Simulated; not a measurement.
# NTm, a composed functional: a self-consistent calculation at fixed positions

Program: an electronic-structure code (development build), plane waves with its own PAW datasets. The cell is a crystal's, with a point defect. It was generated, and needn't be a real material.

## Input

Lengths are in Å, energies in eV and positions fractional. Keys for the starting density, mixing and convergence are left out.

```yaml
crystal:
  lattice:
    - [0.080315, 2.659482, 2.528552]
    - [2.447195, 0.114869, 2.493998]
    - [2.442693, 2.620426, 0.119371]
  atoms:
    - { symbol: "N", position: [0.028283, 0.992934, 0.03119] }
    - { symbol: Tm, position: [0.511429, 0.441981, 0.490429] }
kpoints:
  mp_grid: { grid: [6, 6, 6], shift: [0.0, 0.5, 0.0] }
magnetization:
  spin_polarized: false
scf:
  occupations: { method: fermi_dirac, width: 0.0134 }
  lower_state_search: "off"
hamiltonian:
  pseudopotentials: { kind: paw }
  xc:
    exchange: { pbe: { weight: 1.0, kappa: 0.715, mu: 0.1494 } }
    correlation: pbesol
basis:
  ecutwfc: 420
```

## Result

- Free energy: -13212.2225 eV per cell, -6606.1112 eV per atom (its zero depends on the PAW datasets)
- Energy extrapolated to zero smearing: -13212.2194 eV per cell
- Valence electrons: 28
- k-points at the start of the run: 108
- Spin: not polarised

Electrons near each atom are the smooth valence density's integral over a sphere (radii in Å: N 1.02, Tm 1.40). The spheres may overlap, only waves up to 11 Å⁻¹ are summed, and the values aren't ionic charges.

| Atom | Electrons |
|---|---|
| N 1 | 4.75 |
| Tm 2 | 21.00 |

Long-wave Fourier components of the smooth valence density, as its integral over the cell times exp(-iG·r), in electrons:

| h k l | d, Å | Re | Im |
|---|---|---|---|
| 1 1 1 | 2.979 | -11.4 | -6.56 |
| 1 0 0 | 2.851 | -12.0 | 0.50 |
| 0 1 0 | 2.807 | -10.9 | -5.25 |
| 0 0 1 | 2.795 | -11.9 | -1.55 |
| 1 0 1 | 2.578 | 17.1 | -1.28 |
| 1 1 0 | 2.447 | 16.0 | 3.56 |
| 0 1 1 | 2.403 | 15.1 | 5.12 |
| 2 1 1 | 1.831 | 11.5 | 2.09 |
| 1 1 2 | 1.784 | 10.7 | 3.28 |
| 1 2 1 | 1.744 | 8.89 | 6.07 |
| 1 -1 0 | 1.733 | 10.3 | -4.45 |
| 0 1 -1 | 1.724 | 10.7 | 3.26 |
| 1 0 -1 | 1.687 | 10.8 | -1.21 |
| 2 1 2 | 1.582 | -7.41 | -3.68 |

This state isn't known to be the ground state.
